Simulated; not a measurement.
# PtMg, r2SCAN: a self-consistent calculation at fixed positions

Program: an electronic-structure code (development build), plane waves with its own PAW datasets. The cell is a known structure type with other elements put in, at an estimated volume, with no exact symmetry. It was generated, and needn't be a real material.

## Input

Lengths are in Å, energies in eV and positions fractional. Keys for the starting density, mixing and convergence are left out.

```yaml
crystal:
  lattice:
    - [3.16288612, 0.04747533, -0.01903402]
    - [0.04747533, 3.19608294, -0.11226918]
    - [-0.01903402, -0.11226918, 3.23614274]
  atoms:
    - { symbol: Pt, position: [0.513581, 0.530649, 0.490948] }
    - { symbol: Mg, position: [0.997898, 0.998117, 0.010926] }
kpoints:
  mp_grid: { grid: [6, 6, 6], shift: [0.0, 0.5, 0.0] }
magnetization:
  spin_polarized: false
scf:
  occupations: { method: fermi_dirac }
  lower_state_search: "off"
hamiltonian:
  pseudopotentials: { kind: paw }
  xc: r2scan
basis:
  ecutwfc: 500
```

## Result

- Free energy: -14464.8512 eV per cell, -7232.4256 eV per atom (its zero depends on the PAW datasets)
- Energy extrapolated to zero smearing: -14464.8377 eV per cell
- Valence electrons: 28
- k-points at the start of the run: 108
- Spin: not polarised

Electrons near each atom are the smooth valence density's integral over a sphere (radii in Å: Pt 1.40, Mg 1.40). The spheres may overlap, only waves up to 11 Å⁻¹ are summed, and the values aren't ionic charges.

| Atom | Electrons |
|---|---|
| Pt 1 | 16.98 |
| Mg 2 | 9.23 |

Long-wave Fourier components of the smooth valence density, as its integral over the cell times exp(-iG·r), in electrons:

| h k l | d, Å | Re | Im |
|---|---|---|---|
| 0 0 1 | 3.230 | -4.28 | -1.18 |
| 0 1 0 | 3.189 | -3.99 | 2.31 |
| 1 0 0 | 3.162 | -4.12 | 1.08 |
| 0 1 -1 | 2.353 | 14.2 | -1.52 |
| 1 1 0 | 2.279 | 13.8 | -2.00 |
| 1 0 -1 | 2.271 | 13.9 | -0.60 |
| 1 0 1 | 2.248 | 13.8 | -0.56 |
| 1 -1 0 | 2.213 | 13.6 | 0.81 |
| 0 1 1 | 2.195 | 13.4 | -1.34 |
| 1 1 -1 | 1.914 | 0.02 | 2.46 |
| 1 -1 1 | 1.862 | -0.01 | -1.28 |
| 1 1 1 | 1.814 | 0.24 | 0.92 |
| 1 -1 -1 | 1.792 | 0.20 | 0.11 |
| 0 0 2 | 1.615 | 8.88 | -0.21 |

This state isn't known to be the ground state.
